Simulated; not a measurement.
# SeBi2O2, HSE06 with spin-orbit coupling: a self-consistent calculation at fixed positions

Program: an electronic-structure code (development build), plane waves with its own PAW datasets. The cell is strained, with displaced atoms. It was generated, and needn't be a real material.

## Input

Lengths are in Å, energies in eV and positions fractional. Keys for the starting density, mixing and convergence are left out.

```yaml
crystal:
  lattice:
    - [0.016305, 4.001395, -0.033097]
    - [3.957111, 0.016305, 0.028108]
    - [1.942595, 2.060793, -6.097519]
  atoms:
    - { symbol: Se, position: [0.957844, 0.042129, 0.00586] }
    - { symbol: Bi, position: [0.369309, 0.382898, 0.273237] }
    - { symbol: Bi, position: [0.654685, 0.624271, 0.696982] }
    - { symbol: O, position: [0.510466, 0.015511, 0.012607] }
    - { symbol: O, position: [0.933335, 0.534489, 0.960639] }
kpoints:
  mp_grid: { grid: [3, 3, 2], shift: [0, 0, 0] }
magnetization:
  noncollinear: true
  spin_orbit: true
scf:
  occupations: { method: fermi_dirac }
hamiltonian:
  pseudopotentials: { kind: paw_fr }
  xc: hse06
basis:
  ecutwfc: 420
```

## Result

The hybrid ran on the mesh above. Its free energy and density were then corrected to a 5×5×3 mesh, by adding the change that a PBE run showed between the two meshes.

- Free energy: -31423.5454 eV per cell, -6284.7091 eV per atom (its zero depends on the PAW datasets)
- Valence electrons: 58
- k-points at the start of the run: 10
- Spin: spinor wavefunctions, with every site's spin moment under 0.01 μB

Electrons near each atom are the smooth valence density's integral over a sphere (radii in Å: Se 1.40, Bi 1.40, O 0.95). The spheres may overlap, only waves up to 11 Å⁻¹ are summed, and the values aren't ionic charges.

| Atom | Electrons |
|---|---|
| Se 1 | 15.71 |
| Bi 2 | 12.72 |
| Bi 3 | 12.70 |
| O 4 | 5.77 |
| O 5 | 5.74 |

Long-wave Fourier components of the smooth valence density, as the integral over the cell of the density times exp(-iG·r), in electrons:

| h k l | d, Å | Re | Im |
|---|---|---|---|
| 0 0 1 | 6.094 | 19.3 | -0.14 |
| 1 0 1 | 3.820 | -0.93 | 6.25 |
| 1 0 0 | 3.782 | -0.64 | 6.39 |
| 0 1 0 | 3.779 | -2.13 | -2.30 |
| 0 1 1 | 3.748 | 2.07 | -5.25 |
| 0 0 2 | 3.047 | 5.01 | -2.00 |
| 1 0 2 | 2.875 | 22.3 | 7.89 |
| 0 1 -1 | 2.855 | 23.1 | -1.92 |
| 1 0 -1 | 2.827 | 22.9 | 1.43 |
| 1 1 1 | 2.825 | 17.0 | -1.34 |
| 0 1 2 | 2.814 | 23.6 | -3.29 |
| 1 -1 0 | 2.802 | 15.7 | 1.72 |
| 1 -1 1 | 2.567 | 0.76 | 1.63 |
| 1 1 2 | 2.565 | -2.18 | -2.45 |

This state isn't known to be the ground state.
